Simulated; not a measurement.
# Be2F6, r2SCAN: a self-consistent calculation at fixed positions

Program: an electronic-structure code (development build), plane waves with its own PAW datasets. The cell is a crystal's, with a point defect. It was generated, and needn't be a real material.

## Input

Lengths are in Å, energies in eV and positions fractional. Keys for the starting density, mixing and convergence are left out.

```yaml
crystal:
  lattice:
    - [4.938742, -0.025938, -0.042517]
    - [-2.491834, 4.036221, 0.066085]
    - [-0.047024, 0.057249, 5.464294]
  atoms:
    - { symbol: Be, position: [0.470098, 0.952663, 0.362798] }
    - { symbol: Be, position: [0.987992, 0.469666, 0.704401] }
    - { symbol: F, position: [0.456938, 0.281154, 0.197866] }
    - { symbol: F, position: [0.726117, 0.111284, 0.539976] }
    - { symbol: F, position: [0.844096, 0.617733, 0.866795] }
    - { symbol: F, position: [0.243056, 0.431901, 0.821588] }
    - { symbol: F, position: [0.162998, 0.726045, 0.454013] }
    - { symbol: F, position: [0.586725, 0.854977, 0.123219] }
kpoints:
  mp_grid: { grid: [4, 5, 4], shift: [0.5, 0.0, 0.0] }
magnetization:
  spin_polarized: false
scf:
  occupations: { method: methfessel_paxton, width: 0.0544 }
  lower_state_search: "off"
hamiltonian:
  pseudopotentials: { kind: paw }
  xc: r2scan
total_charge: 1
basis:
  ecutwfc: 500
```

## Result

- Free energy: -5040.5127 eV per cell, -630.0641 eV per atom (its zero depends on the PAW datasets)
- Energy extrapolated to zero smearing: -5040.5122 eV per cell
- Valence electrons: 45
- k-points at the start of the run: 40
- Spin: not polarised

Electrons near each atom are the smooth valence density's integral over a sphere (radii in Å: Be 1.31, F 0.96). The spheres may overlap, only waves up to 11 Å⁻¹ are summed, and the values aren't ionic charges.

| Atom | Electrons |
|---|---|
| Be 1 | 6.03 |
| Be 2 | 4.59 |
| F 3 | 6.35 |
| F 4 | 6.73 |
| F 5 | 6.49 |
| F 6 | 6.52 |
| F 7 | 6.76 |
| F 8 | 6.43 |

Long-wave Fourier components of the smooth valence density, as its integral over the cell times exp(-iG·r), in electrons:

| h k l | d, Å | Re | Im |
|---|---|---|---|
| 0 0 1 | 5.463 | 0.23 | 0.00 |
| 1 -1 0 | 4.228 | -6.71 | 2.14 |
| 1 0 0 | 4.189 | -5.02 | 1.22 |
| 0 1 0 | 4.022 | -3.62 | 2.67 |
| 1 -1 -1 | 3.386 | 14.7 | -1.67 |
| 1 0 -1 | 3.329 | -4.05 | -9.24 |
| 1 0 1 | 3.319 | -5.37 | 12.3 |
| 1 -1 1 | 3.303 | 8.55 | 0.28 |
| 0 1 1 | 3.273 | -6.56 | -7.56 |
| 0 1 -1 | 3.206 | -6.33 | 9.40 |
| 0 0 2 | 2.731 | 0.97 | 1.48 |
| 2 -1 0 | 2.469 | -2.76 | -5.56 |
| 1 -2 0 | 2.367 | -5.78 | 10.4 |
| 1 1 0 | 2.346 | -5.48 | 12.6 |

This state isn't known to be the ground state.
